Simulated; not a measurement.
# ZnHSiGa, PBE: a self-consistent calculation at fixed positions

Program: an electronic-structure code (development build), plane waves with its own PAW datasets. The cell is a known structure type with other elements put in, at an estimated volume. It was generated, and needn't be a real material.

## Input

Lengths are in Å, energies in eV and positions fractional. Keys for the starting density, mixing and convergence are left out.

```yaml
crystal:
  lattice:
    - [3.829989, 0.0, 0.0]
    - [-1.914994, 3.316869, 0.0]
    - [0.0, 0.0, 4.692593]
  atoms:
    - { symbol: Zn, position: [0.0, 0.0, 0.0] }
    - { symbol: H, position: [0.6667, 0.3333, 0.8759] }
    - { symbol: Si, position: [0.3333, 0.6667, 0.4555] }
    - { symbol: Ga, position: [0.6667, 0.3333, 0.5423] }
kpoints:
  mp_grid: { grid: [5, 5, 4], shift: [0.0, 0.0, 0.5] }
magnetization:
  spin_polarized: false
scf:
  occupations: { method: gaussian, width: 0.2378 }
  lower_state_search: "off"
hamiltonian:
  pseudopotentials: { kind: paw }
  xc: pbe
basis:
  ecutwfc: 420
```

## Result

- Free energy: -7751.2862 eV per cell, -1937.8216 eV per atom (its zero depends on the PAW datasets)
- Energy extrapolated to zero smearing: -7751.2734 eV per cell
- Valence electrons: 30
- k-points at the start of the run: 30
- Spin: not polarised

Electrons near each atom are the smooth valence density's integral over a sphere (radii in Å: Zn 1.40, H 0.66, Si 1.40, Ga 1.40). The spheres may overlap, only waves up to 11 Å⁻¹ are summed, and the values aren't ionic charges.

| Atom | Electrons |
|---|---|
| Zn 1 | 10.92 |
| H 2 | 0.67 |
| Si 3 | 3.52 |
| Ga 4 | 12.78 |

Long-wave Fourier components of the smooth valence density, as its integral over the cell times exp(-iG·r), in electrons:

| h k l | d, Å | Re | Im |
|---|---|---|---|
| 0 0 1 | 4.693 | -2.18 | 2.79 |
| 0 1 0 | 3.317 | 2.98 | -7.73 |
| 1 0 0 | 3.317 | 2.98 | 7.73 |
| 1 -1 0 | 3.317 | 2.98 | -7.73 |
| 0 1 1 | 2.709 | 14.7 | 4.89 |
| 0 1 -1 | 2.709 | 9.70 | 7.41 |
| 1 0 1 | 2.709 | 9.70 | -7.41 |
| 1 0 -1 | 2.709 | 14.7 | -4.89 |
| 1 -1 1 | 2.709 | 14.7 | 4.89 |
| 1 -1 -1 | 2.709 | 9.70 | 7.41 |
| 0 0 2 | 2.346 | 14.4 | -3.22 |
| 0 1 2 | 1.915 | 0.72 | -3.45 |
| 0 1 -2 | 1.915 | 5.83 | -6.42 |
| 1 0 2 | 1.915 | 5.83 | 6.42 |

This state isn't known to be the ground state.
